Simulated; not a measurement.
# RhSm, a composed functional: a self-consistent calculation at fixed positions

Program: an electronic-structure code (development build), plane waves with its own PAW datasets. The cell matches entry 2310183 of the Crystallography Open Database, at 1.017 times its volume per atom.

## Input

Lengths are in Å, energies in eV and positions fractional. Keys for the starting density, mixing and convergence are left out.

```yaml
crystal:
  lattice:
    - [3.483377, 0.0, 0.0]
    - [0.0, 3.483377, 0.0]
    - [0.0, 0.0, 3.483377]
  atoms:
    - { symbol: Rh, position: [0.0, 0.0, 0.0] }
    - { symbol: Sm, position: [0.5, 0.5, 0.5] }
kpoints:
  mp_grid: { grid: [3, 3, 3], shift: [0, 0, 0] }
magnetization:
  spin_polarized: false
scf:
  occupations: { method: fermi_dirac }
hamiltonian:
  pseudopotentials: { kind: paw }
  xc: { preset: r2scan0, exx: 0.394 }
basis:
  ecutwfc: 500
```

## Result

The hybrid ran on the mesh above. Its free energy and density were then corrected to a 5×5×5 mesh, by adding the change that an r2SCAN run showed between the two meshes.

- Free energy: -14661.6583 eV per cell, -7330.8291 eV per atom (its zero depends on the PAW datasets)
- Valence electrons: 33
- Spin: not polarised

Electrons near each atom are the smooth valence density's integral over a sphere (radii in Å: Rh 1.40, Sm 1.40). The spheres may overlap, only waves up to 11 Å⁻¹ are summed, and the values aren't ionic charges.

| Atom | Electrons |
|---|---|
| Rh 1 | 16.31 |
| Sm 2 | 13.84 |

Long-wave Fourier components of the smooth valence density, as its integral over the cell times exp(-iG·r), in electrons:

| h k l | d, Å | Re | Im |
|---|---|---|---|
| 0 0 1 | 3.483 | 2.17 | 0.00 |
| 0 1 0 | 3.483 | 2.18 | 0.00 |
| 1 0 0 | 3.483 | 2.18 | 0.00 |
| 0 1 1 | 2.463 | 15.9 | 0.00 |
| 0 1 -1 | 2.463 | 15.9 | 0.00 |
| 1 0 1 | 2.463 | 15.9 | 0.00 |
| 1 0 -1 | 2.463 | 15.9 | 0.00 |
| 1 1 0 | 2.463 | 15.9 | 0.00 |
| 1 -1 0 | 2.463 | 15.9 | 0.00 |
| 1 1 1 | 2.011 | 1.43 | 0.00 |
| 1 1 -1 | 2.011 | 1.43 | 0.00 |
| 1 -1 1 | 2.011 | 1.49 | 0.00 |
| 1 -1 -1 | 2.011 | 1.49 | 0.00 |
| 0 0 2 | 1.742 | 9.10 | 0.00 |

A later search on this cell and these settings reached a lower state, so the state above isn't the ground state.
